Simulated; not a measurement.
# Ta2Li2As2, r2SCAN: a self-consistent calculation at fixed positions

Program: an electronic-structure code (development build), plane waves with its own PAW datasets. The cell is a known structure type with other elements put in, at an estimated volume. It was generated, and needn't be a real material.

## Input

Lengths are in Å, energies in eV and positions fractional. Keys for the starting density, mixing and convergence are left out.

```yaml
crystal:
  lattice:
    - [4.15199, 0.0, 0.0]
    - [-2.075995, 3.595729, 0.0]
    - [0.0, 0.0, 6.735738]
  atoms:
    - { symbol: Ta, position: [0.3333, 0.6667, 0.0] }
    - { symbol: Ta, position: [0.6666, 0.3333, 0.5] }
    - { symbol: Li, position: [0.0, 0.0, 0.159] }
    - { symbol: Li, position: [0.0, 0.0, 0.659] }
    - { symbol: As, position: [0.3333, 0.6667, 0.391] }
    - { symbol: As, position: [0.6666, 0.3333, 0.891] }
kpoints:
  mp_grid: { grid: [5, 5, 3], shift: [0.0, 0.0, 0.5] }
magnetization:
  spin_polarized: false
scf:
  occupations: { method: fermi_dirac }
  lower_state_search: "off"
hamiltonian:
  pseudopotentials: { kind: paw }
  xc: r2scan
basis:
  ecutwfc: 500
```

## Result

- Free energy: -30026.5903 eV per cell, -5004.4317 eV per atom (its zero depends on the PAW datasets)
- Energy extrapolated to zero smearing: -30026.5142 eV per cell
- Valence electrons: 62
- k-points at the start of the run: 24
- Spin: not polarised

Electrons near each atom are the smooth valence density's integral over a sphere (radii in Å: Ta 1.40, Li 1.40, As 1.40). The spheres may overlap, only waves up to 11 Å⁻¹ are summed, and the values aren't ionic charges.

| Atom | Electrons |
|---|---|
| Ta 1 | 11.36 |
| Ta 2 | 11.36 |
| Li 3 | 3.00 |
| Li 4 | 3.00 |
| As 5 | 14.58 |
| As 6 | 14.58 |

Long-wave Fourier components of the smooth valence density, as its integral over the cell times exp(-iG·r), in electrons:

| h k l | d, Å | Re | Im |
|---|---|---|---|
| 0 1 0 | 3.596 | -15.0 | 0.00 |
| 1 0 0 | 3.596 | -15.1 | -0.01 |
| 1 -1 0 | 3.596 | -15.1 | -0.01 |
| 0 0 2 | 3.368 | 17.6 | 17.5 |
| 0 1 1 | 3.172 | 11.5 | -1.94 |
| 0 1 -1 | 3.172 | -11.5 | -1.94 |
| 1 0 1 | 3.172 | -11.5 | 1.93 |
| 1 0 -1 | 3.172 | 11.5 | 1.94 |
| 1 -1 1 | 3.172 | 11.5 | -1.93 |
| 1 -1 -1 | 3.172 | -11.5 | -1.94 |
| 0 1 2 | 2.458 | -8.09 | -11.5 |
| 0 1 -2 | 2.458 | -8.09 | 11.5 |
| 1 0 2 | 2.458 | -8.10 | -11.5 |
| 1 0 -2 | 2.458 | -8.10 | 11.5 |

This state isn't known to be the ground state.
